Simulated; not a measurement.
# Eu6Ag4, PBE: a self-consistent calculation at fixed positions

Program: an electronic-structure code (development build), plane waves with its own PAW datasets. The cell is strained, with displaced atoms. It was generated, and needn't be a real material.

## Input

Lengths are in Å, energies in eV and positions fractional. Keys for the starting density, mixing and convergence are left out.

```yaml
crystal:
  lattice:
    - [8.191896, 0.015825, 0.225143]
    - [0.015825, 8.547464, 0.239597]
    - [0.120142, 0.127855, 4.739443]
  atoms:
    - { symbol: Eu, position: [0.20351, 0.712997, 0.476218] }
    - { symbol: Eu, position: [0.361292, 0.189326, 0.494301] }
    - { symbol: Eu, position: [0.804687, 0.344414, 0.535809] }
    - { symbol: Eu, position: [0.64493, 0.85018, 0.522122] }
    - { symbol: Ag, position: [0.373072, 0.873069, 0.030347] }
    - { symbol: Ag, position: [0.117821, 0.398121, 0.983914] }
    - { symbol: Ag, position: [0.635318, 0.134797, 0.040756] }
    - { symbol: Ag, position: [0.846093, 0.649267, 0.065568] }
    - { symbol: Eu, position: [0.011023, 0.009615, 0.958166] }
    - { symbol: Eu, position: [0.49862, 0.451173, 0.008012] }
kpoints:
  mp_grid: { grid: [3, 2, 4], shift: [0.0, 0.0, 0.0] }
magnetization:
  spin_polarized: false
scf:
  occupations: { method: fermi_dirac }
  lower_state_search: "off"
hamiltonian:
  pseudopotentials: { kind: paw }
  xc: pbe
basis:
  ecutwfc: 420
```

## Result

- Free energy: -82921.6464 eV per cell, -8292.1646 eV per atom (its zero depends on the PAW datasets)
- Energy extrapolated to zero smearing: -82918.9453 eV per cell
- Valence electrons: 178
- k-points at the start of the run: 14
- Spin: not polarised

Electrons near each atom are the smooth valence density's integral over a sphere (radii in Å: Eu 1.40, Ag 1.40). The spheres may overlap, only waves up to 11 Å⁻¹ are summed, and the values aren't ionic charges.

| Atom | Electrons |
|---|---|
| Eu 1 | 14.69 |
| Eu 2 | 14.70 |
| Eu 3 | 14.67 |
| Eu 4 | 14.66 |
| Ag 5 | 18.08 |
| Ag 6 | 17.96 |
| Ag 7 | 18.10 |
| Ag 8 | 17.97 |
| Eu 9 | 14.67 |
| Eu 10 | 14.76 |

Long-wave Fourier components of the smooth valence density, as its integral over the cell times exp(-iG·r), in electrons:

| h k l | d, Å | Re | Im |
|---|---|---|---|
| 0 1 0 | 8.538 | 2.75 | -2.13 |
| 1 0 0 | 8.184 | -10.8 | 2.23 |
| 1 1 0 | 5.913 | -10.7 | 3.35 |
| 1 -1 0 | 5.903 | -21.1 | -6.91 |
| 0 0 1 | 4.729 | 35.8 | -6.91 |
| 0 2 0 | 4.269 | -8.59 | 15.0 |
| 0 1 1 | 4.236 | 4.99 | -1.57 |
| 1 0 1 | 4.191 | 7.51 | 6.52 |
| 2 0 0 | 4.092 | -6.83 | -1.10 |
| 0 1 -1 | 4.044 | -9.46 | -3.98 |
| 1 0 -1 | 4.004 | 5.00 | -4.70 |
| 1 1 1 | 3.838 | 6.28 | 8.06 |
| 1 2 0 | 3.788 | 19.8 | -4.81 |
| 1 -2 0 | 3.782 | -5.46 | 6.63 |

This state isn't known to be the ground state.
